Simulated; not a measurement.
# Li, r2SCAN: a self-consistent calculation at fixed positions

Program: an electronic-structure code (development build), plane waves with its own PAW datasets. The cell is a known structure type with other elements put in, at an estimated volume. It was generated, and needn't be a real material.

## Input

Lengths are in Å, energies in eV and positions fractional. Keys for the starting density, mixing and convergence are left out.

```yaml
crystal:
  lattice:
    - [-1.554654, 1.554654, 1.280025]
    - [1.554654, -1.554654, 1.280025]
    - [1.554654, 1.554654, -1.280025]
  atoms:
    - { symbol: Li, position: [0.0, 0.0, 0.0] }
kpoints:
  mp_grid: { grid: [9, 9, 8], shift: [0.0, 0.0, 0.5] }
magnetization:
  spin_polarized: false
scf:
  occupations: { method: fermi_dirac, width: 0.0104 }
  lower_state_search: "off"
hamiltonian:
  pseudopotentials: { kind: paw }
  xc: r2scan
basis:
  ecutwfc: 500
```

## Result

- Free energy: -204.8309 eV per cell, -204.8309 eV per atom (its zero depends on the PAW datasets)
- Energy extrapolated to zero smearing: -204.8309 eV per cell
- Valence electrons: 3
- k-points at the start of the run: 180
- Spin: not polarised

Electrons near each atom are the smooth valence density's integral over a sphere (radii in Å: Li 1.40). The spheres may overlap, only waves up to 11 Å⁻¹ are summed, and the values aren't ionic charges.

| Atom | Electrons |
|---|---|
| Li 1 | 2.87 |

Long-wave Fourier components of the smooth valence density, as its integral over the cell times exp(-iG·r), in electrons:

| h k l | d, Å | Re | Im |
|---|---|---|---|
| 0 0 1 | 2.199 | 1.53 | 0.00 |
| 1 -1 0 | 2.199 | 1.53 | 0.00 |
| 0 1 0 | 1.976 | 1.48 | 0.00 |
| 0 1 -1 | 1.976 | 1.48 | 0.00 |
| 1 0 0 | 1.976 | 1.48 | 0.00 |
| 1 0 -1 | 1.976 | 1.48 | 0.00 |
| 1 -1 1 | 1.555 | 1.28 | 0.00 |
| 1 -1 -1 | 1.555 | 1.28 | 0.00 |
| 1 1 -1 | 1.280 | 1.05 | 0.00 |
| 0 1 1 | 1.222 | 0.99 | 0.00 |
| 0 1 -2 | 1.222 | 0.99 | 0.00 |
| 1 0 1 | 1.222 | 0.99 | 0.00 |
| 1 0 -2 | 1.222 | 0.99 | 0.00 |
| 1 -2 0 | 1.222 | 0.99 | 0.00 |

This state isn't known to be the ground state.
